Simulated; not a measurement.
# Cu2O4H4, a composed functional: a self-consistent calculation at fixed positions

Program: an electronic-structure code (development build), plane waves with its own PAW datasets. The cell is strained, with displaced atoms. It was generated, and needn't be a real material.

## Input

Lengths are in Å, energies in eV and positions fractional. Keys for the starting density, mixing and convergence are left out.

```yaml
crystal:
  lattice:
    - [2.836171, 0.070607, 0.001442]
    - [1.291191, -5.296163, 0.022648]
    - [-0.002572, 0.021761, -5.264079]
  atoms:
    - { symbol: Cu, position: [0.122922, 0.617019, 0.755059] }
    - { symbol: Cu, position: [0.79065, 0.379807, 0.266121] }
    - { symbol: O, position: [0.566145, 0.887572, 0.737382] }
    - { symbol: O, position: [0.472557, 0.100263, 0.243829] }
    - { symbol: O, position: [0.821441, 0.382731, 0.795144] }
    - { symbol: O, position: [0.192999, 0.589532, 0.31149] }
    - { symbol: H, position: [0.476112, 0.984456, 0.590189] }
    - { symbol: H, position: [0.493954, 0.013476, 0.077741] }
    - { symbol: H, position: [0.852276, 0.197976, 0.797741] }
    - { symbol: H, position: [0.061677, 0.80702, 0.320447] }
kpoints:
  mp_grid: { grid: [5, 2, 2], shift: [0, 0, 0] }
magnetization:
  spin_polarized: false
scf:
  occupations: { method: gaussian, width: 0.0233 }
hamiltonian:
  pseudopotentials: { kind: paw }
  xc:
    exchange: pbe
    correlation: pbe
    exx: [{ coeff: 0.313, omega: 1.005 }, { coeff: 0.135 }]
basis:
  ecutwfc: 420
```

## Result

The hybrid ran on the mesh above. Its free energy and density were then corrected to a 6×4×4 mesh, by adding the change that a PBE run showed between the two meshes.

- Free energy: -15574.9437 eV per cell, -1557.4944 eV per atom (its zero depends on the PAW datasets)
- Valence electrons: 66
- k-points at the start of the run: 12
- Spin: not polarised

Electrons near each atom are the smooth valence density's integral over a sphere (radii in Å: Cu 1.40, O 0.95, H 0.66). The spheres may overlap, only waves up to 11 Å⁻¹ are summed, and the values aren't ionic charges.

| Atom | Electrons |
|---|---|
| Cu 1 | 19.38 |
| Cu 2 | 19.34 |
| O 3 | 5.89 |
| O 4 | 5.84 |
| O 5 | 5.93 |
| O 6 | 5.79 |
| H 7 | 1.12 |
| H 8 | 1.00 |
| H 9 | 0.98 |
| H 10 | 0.65 |

Long-wave Fourier components of the smooth valence density, as its integral over the cell times exp(-iG·r), in electrons:

| h k l | d, Å | Re | Im |
|---|---|---|---|
| 0 1 0 | 5.327 | -23.3 | -0.70 |
| 0 0 1 | 5.264 | -1.99 | 0.41 |
| 0 1 -1 | 3.760 | 22.0 | -1.32 |
| 0 1 1 | 3.729 | -19.6 | -1.61 |
| 1 0 0 | 2.772 | 8.50 | 4.75 |
| 1 1 0 | 2.706 | -0.19 | 2.46 |
| 0 2 0 | 2.663 | 6.56 | 0.65 |
| 0 0 2 | 2.632 | -41.6 | 7.40 |
| 1 0 1 | 2.454 | 12.5 | 7.35 |
| 1 0 -1 | 2.452 | -12.5 | -5.85 |
| 1 1 -1 | 2.410 | 13.7 | 6.07 |
| 1 1 1 | 2.403 | -14.7 | -7.49 |
| 0 2 -1 | 2.384 | -12.5 | 1.04 |
| 0 2 1 | 2.369 | 11.5 | -1.35 |

This state isn't known to be the ground state.
